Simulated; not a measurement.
# Sb12Ir4, r2SCAN: a self-consistent calculation at fixed positions

Program: an electronic-structure code (development build), plane waves with its own PAW datasets. The cell is disordered. It was generated, and needn't be a real material.

## Input

Lengths are in Å, energies in eV and positions fractional. Keys for the starting density, mixing and convergence are left out.

```yaml
crystal:
  lattice:
    - [8.490931, 0.476408, 0.115078]
    - [0.417872, 6.936954, 0.915211]
    - [0.226985, -0.768912, 6.920476]
  atoms:
    - { symbol: Sb, position: [0.552414, 0.296929, 0.901135] }
    - { symbol: Sb, position: [0.528523, 0.698178, 0.027944] }
    - { symbol: Sb, position: [0.562282, 0.89114, 0.646545] }
    - { symbol: Sb, position: [0.893575, 0.554967, 0.977559] }
    - { symbol: Sb, position: [0.741264, 0.499948, 0.609813] }
    - { symbol: Sb, position: [0.7643, 0.798478, 0.29869] }
    - { symbol: Sb, position: [0.370996, 0.070386, 0.168907] }
    - { symbol: Sb, position: [0.185909, 0.499461, 0.729784] }
    - { symbol: Sb, position: [0.89415, 0.147244, 0.871752] }
    - { symbol: Sb, position: [0.999259, 0.852599, 0.584874] }
    - { symbol: Sb, position: [0.320782, 0.728633, 0.412511] }
    - { symbol: Sb, position: [0.07853, 0.216338, 0.391286] }
    - { symbol: Ir, position: [0.749483, 0.278981, 0.248559] }
    - { symbol: Ir, position: [0.453979, 0.295973, 0.498205] }
    - { symbol: Ir, position: [0.108377, 0.841614, 0.082284] }
    - { symbol: Ir, position: [0.238358, 0.072609, 0.755664] }
kpoints:
  mp_grid: { grid: [2, 3, 3], shift: [0.0, 0.5, 0.0] }
magnetization:
  spin_polarized: false
scf:
  occupations: { method: gaussian, width: 0.0916 }
  lower_state_search: "off"
hamiltonian:
  pseudopotentials: { kind: paw }
  xc: r2scan
basis:
  ecutwfc: 500
```

## Result

- Free energy: -125773.7552 eV per cell, -7860.8597 eV per atom (its zero depends on the PAW datasets)
- Energy extrapolated to zero smearing: -125773.7354 eV per cell
- Valence electrons: 248
- k-points at the start of the run: 10
- Spin: not polarised

Electrons near each atom are the smooth valence density's integral over a sphere (radii in Å: Sb 1.40, Ir 1.40). The spheres may overlap, only waves up to 11 Å⁻¹ are summed, and the values aren't ionic charges.

| Atom | Electrons |
|---|---|
| Sb 1 | 13.05 |
| Sb 2 | 13.04 |
| Sb 3 | 13.05 |
| Sb 4 | 13.08 |
| Sb 5 | 13.06 |
| Sb 6 | 13.04 |
| Sb 7 | 13.04 |
| Sb 8 | 12.99 |
| Sb 9 | 13.03 |
| Sb 10 | 13.07 |
| Sb 11 | 13.03 |
| Sb 12 | 12.93 |
| Ir 13 | 15.65 |
| Ir 14 | 15.65 |
| Ir 15 | 15.62 |
| Ir 16 | 15.68 |

Long-wave Fourier components of the smooth valence density, as the integral over the cell of the density times exp(-iG·r), in electrons:

| h k l | d, Å | Re | Im |
|---|---|---|---|
| 1 0 0 | 8.441 | -3.08 | 0.70 |
| 0 1 0 | 6.960 | 11.0 | -3.78 |
| 0 0 1 | 6.960 | -5.65 | 8.44 |
| 1 1 0 | 5.705 | 8.53 | -16.6 |
| 1 0 1 | 5.471 | 15.8 | 12.5 |
| 1 0 -1 | 5.274 | -3.46 | 5.74 |
| 1 -1 0 | 5.088 | 1.54 | -33.0 |
| 0 1 1 | 4.966 | 8.13 | -5.91 |
| 0 1 -1 | 4.878 | -6.62 | 11.0 |
| 1 1 1 | 4.501 | 1.00 | -17.5 |
| 1 1 -1 | 4.328 | 12.7 | -1.75 |
| 2 0 0 | 4.221 | 0.08 | -1.16 |
| 1 -1 1 | 4.126 | -15.0 | -4.54 |
| 1 -1 -1 | 4.089 | -12.9 | -16.1 |

This state isn't known to be the ground state.
